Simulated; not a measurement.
# Sb12N4, PBE: a self-consistent calculation at fixed positions

Program: an electronic-structure code (development build), plane waves with its own PAW datasets. The cell is a known structure type with other elements put in, then strained and with its atoms displaced. It was generated, and needn't be a real material.

## Input

Lengths are in Å, energies in eV and positions fractional. Keys for the starting density, mixing and convergence are left out.

```yaml
crystal:
  lattice:
    - [-4.593548, 4.595979, 4.593325]
    - [4.599927, -4.592972, 4.596698]
    - [4.589394, 4.588818, -4.590319]
  atoms:
    - { symbol: Sb, position: [0.546275, 0.186635, 0.390253] }
    - { symbol: Sb, position: [0.850442, 0.234838, 0.653638] }
    - { symbol: Sb, position: [0.497646, 0.784235, 0.653881] }
    - { symbol: Sb, position: [0.188241, 0.8628, 0.355776] }
    - { symbol: Sb, position: [0.367684, 0.503397, 0.176545] }
    - { symbol: Sb, position: [0.643069, 0.798856, 0.141081] }
    - { symbol: Sb, position: [0.632565, 0.512235, 0.854127] }
    - { symbol: Sb, position: [0.304453, 0.188722, 0.811009] }
    - { symbol: Sb, position: [0.136822, 0.332596, 0.483742] }
    - { symbol: Sb, position: [0.189511, 0.65062, 0.814551] }
    - { symbol: Sb, position: [0.86496, 0.673576, 0.507801] }
    - { symbol: Sb, position: [0.842984, 0.372793, 0.208936] }
    - { symbol: "N", position: [0.456042, 0.489682, 0.505354] }
    - { symbol: "N", position: [0.998145, 0.008934, 0.489914] }
    - { symbol: "N", position: [0.533536, 0.0153, 0.04521] }
    - { symbol: "N", position: [0.997965, 0.474557, 0.009164] }
kpoints:
  mp_grid: { grid: [3, 3, 3], shift: [0.5, 0.5, 0.5] }
magnetization:
  spin_polarized: false
scf:
  occupations: { method: fermi_dirac }
  lower_state_search: "off"
hamiltonian:
  pseudopotentials: { kind: paw }
  xc: pbe
basis:
  ecutwfc: 420
```

## Result

- Free energy: -79334.0116 eV per cell, -4958.3757 eV per atom (its zero depends on the PAW datasets)
- Energy extrapolated to zero smearing: -79333.8544 eV per cell
- Valence electrons: 200
- k-points at the start of the run: 14
- Spin: not polarised

Electrons near each atom are the smooth valence density's integral over a sphere (radii in Å: Sb 1.40, N 1.02). The spheres may overlap, only waves up to 11 Å⁻¹ are summed, and the values aren't ionic charges.

| Atom | Electrons |
|---|---|
| Sb 1 | 13.17 |
| Sb 2 | 13.23 |
| Sb 3 | 13.07 |
| Sb 4 | 12.92 |
| Sb 5 | 12.99 |
| Sb 6 | 13.14 |
| Sb 7 | 13.12 |
| Sb 8 | 13.05 |
| Sb 9 | 13.13 |
| Sb 10 | 13.05 |
| Sb 11 | 13.05 |
| Sb 12 | 13.06 |
| N 13 | 4.66 |
| N 14 | 4.53 |
| N 15 | 4.44 |
| N 16 | 4.42 |

Long-wave Fourier components of the smooth valence density, as its integral over the cell times exp(-iG·r), in electrons:

| h k l | d, Å | Re | Im |
|---|---|---|---|
| 0 1 0 | 6.503 | -28.9 | -0.98 |
| 1 -1 0 | 6.499 | -8.44 | 6.00 |
| 1 0 0 | 6.499 | -13.6 | -1.53 |
| 0 1 -1 | 6.494 | -13.9 | 11.3 |
| 1 0 -1 | 6.494 | -27.6 | 1.90 |
| 0 0 1 | 6.493 | -23.8 | 0.62 |
| 1 1 -1 | 4.595 | -14.8 | -1.53 |
| 1 -1 -1 | 4.595 | 2.80 | 0.94 |
| 1 -1 1 | 4.592 | -4.40 | 9.29 |
| 1 -2 0 | 3.754 | -3.33 | -15.0 |
| 1 1 0 | 3.753 | -3.47 | -12.4 |
| 0 2 -1 | 3.753 | -3.87 | 12.3 |
| 0 1 1 | 3.752 | -11.0 | 4.08 |
| 1 -2 1 | 3.752 | -7.53 | 17.9 |

This state isn't known to be the ground state.
